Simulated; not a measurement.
# F4Ag2C2, a composed functional: a self-consistent calculation at fixed positions

Program: an electronic-structure code (development build), plane waves with its own PAW datasets. The cell is a known structure type with other elements put in, at an estimated volume. It was generated, and needn't be a real material.

## Input

Lengths are in Å, energies in eV and positions fractional. Keys for the starting density, mixing and convergence are left out.

```yaml
crystal:
  lattice:
    - [2.898498, 0.0, 0.0]
    - [-1.449249, 2.510176, 0.0]
    - [0.0, 0.0, 11.830035]
  atoms:
    - { symbol: F, position: [0.3333, 0.6667, 0.0804] }
    - { symbol: F, position: [0.6666, 0.3333, 0.5804] }
    - { symbol: F, position: [0.3333, 0.6667, 0.4196] }
    - { symbol: F, position: [0.6667, 0.3334, 0.9196] }
    - { symbol: Ag, position: [0.3333, 0.6667, 0.25] }
    - { symbol: Ag, position: [0.6666, 0.3333, 0.75] }
    - { symbol: C, position: [0.0, 0.0, 0.0] }
    - { symbol: C, position: [0.0, 0.0, 0.5] }
kpoints:
  mp_grid: { grid: [7, 7, 2], shift: [0.0, 0.0, 0.5] }
magnetization:
  spin_polarized: false
scf:
  occupations: { method: fermi_dirac }
  lower_state_search: "off"
hamiltonian:
  pseudopotentials: { kind: paw }
  xc: { exchange: r2scan, correlation: pbe }
basis:
  ecutwfc: 500
```

## Result

- Free energy: -18929.3922 eV per cell, -2366.1740 eV per atom (its zero depends on the PAW datasets)
- Energy extrapolated to zero smearing: -18929.3422 eV per cell
- Valence electrons: 74
- k-points at the start of the run: 49
- Spin: not polarised

Electrons near each atom are the smooth valence density's integral over a sphere (radii in Å: F 0.96, Ag 1.40, C 1.06). The spheres may overlap, only waves up to 11 Å⁻¹ are summed, and the values aren't ionic charges.

| Atom | Electrons |
|---|---|
| F 1 | 6.74 |
| F 2 | 6.74 |
| F 3 | 6.74 |
| F 4 | 6.74 |
| Ag 5 | 18.29 |
| Ag 6 | 18.29 |
| C 7 | 3.08 |
| C 8 | 3.08 |

Long-wave Fourier components of the smooth valence density, as its integral over the cell times exp(-iG·r), in electrons:

| h k l | d, Å | Re | Im |
|---|---|---|---|
| 0 0 2 | 5.915 | -13.3 | 0.00 |
| 0 0 4 | 2.958 | 19.8 | 0.00 |
| 0 1 0 | 2.510 | -17.3 | 0.00 |
| 1 0 0 | 2.510 | -17.3 | 0.00 |
| 1 -1 0 | 2.510 | -17.3 | -0.01 |
| 0 1 1 | 2.455 | 26.5 | 0.00 |
| 0 1 -1 | 2.455 | -26.5 | 0.00 |
| 1 0 1 | 2.455 | -26.5 | -0.01 |
| 1 0 -1 | 2.455 | 26.5 | 0.01 |
| 1 -1 1 | 2.455 | 26.5 | 0.01 |
| 1 -1 -1 | 2.455 | -26.5 | -0.01 |
| 0 1 2 | 2.311 | 8.03 | 0.00 |
| 0 1 -2 | 2.311 | 8.03 | 0.00 |
| 1 0 2 | 2.311 | 8.04 | 0.00 |

This state isn't known to be the ground state.
